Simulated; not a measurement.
# MnAl, r2SCAN: a self-consistent calculation at fixed positions

Program: an electronic-structure code (development build), plane waves with its own PAW datasets. The cell is a known structure type with other elements put in, at an estimated volume. It was generated, and needn't be a real material.

## Input

Lengths are in Å, energies in eV and positions fractional. Keys for the starting density, mixing and convergence are left out.

```yaml
crystal:
  lattice:
    - [3.000396, 0.0, 0.0]
    - [0.0, 3.000396, 0.0]
    - [0.0, 0.0, 3.000396]
  atoms:
    - { symbol: Mn, position: [0.5, 0.5, 0.5] }
    - { symbol: Al, position: [0.0, 0.0, 0.0] }
kpoints:
  mp_grid: { grid: [6, 6, 6], shift: [0.5, 0.5, 0.5] }
magnetization:
  spin_polarized: false
scf:
  occupations: { method: fermi_dirac, width: 0.0922 }
  lower_state_search: "off"
hamiltonian:
  pseudopotentials: { kind: paw }
  xc: r2scan
basis:
  ecutwfc: 500
```

## Result

- Free energy: -4443.9703 eV per cell, -2221.9851 eV per atom (its zero depends on the PAW datasets)
- Energy extrapolated to zero smearing: -4443.9173 eV per cell
- Valence electrons: 18
- k-points at the start of the run: 10
- Spin: not polarised

Electrons near each atom are the smooth valence density's integral over a sphere (radii in Å: Mn 1.40, Al 1.40). The spheres may overlap, only waves up to 11 Å⁻¹ are summed, and the values aren't ionic charges.

| Atom | Electrons |
|---|---|
| Mn 1 | 14.66 |
| Al 2 | 2.41 |

Long-wave Fourier components of the smooth valence density, as the integral over the cell of the density times exp(-iG·r), in electrons:

| h k l | d, Å | Re | Im |
|---|---|---|---|
| 0 0 1 | 3.000 | -9.92 | 0.00 |
| 0 1 0 | 3.000 | -9.92 | 0.00 |
| 1 0 0 | 3.000 | -9.92 | 0.00 |
| 0 1 1 | 2.122 | 7.79 | 0.00 |
| 0 1 -1 | 2.122 | 7.79 | 0.00 |
| 1 0 1 | 2.122 | 7.79 | 0.00 |
| 1 0 -1 | 2.122 | 7.79 | 0.00 |
| 1 1 0 | 2.122 | 7.79 | 0.00 |
| 1 -1 0 | 2.122 | 7.79 | 0.00 |
| 1 1 1 | 1.732 | -6.53 | 0.00 |
| 1 1 -1 | 1.732 | -6.53 | 0.00 |
| 1 -1 1 | 1.732 | -6.53 | 0.00 |
| 1 -1 -1 | 1.732 | -6.53 | 0.00 |
| 0 0 2 | 1.500 | 5.11 | 0.00 |

This state isn't known to be the ground state. Spin polarisation was switched off, and a magnetic state may lie much lower.
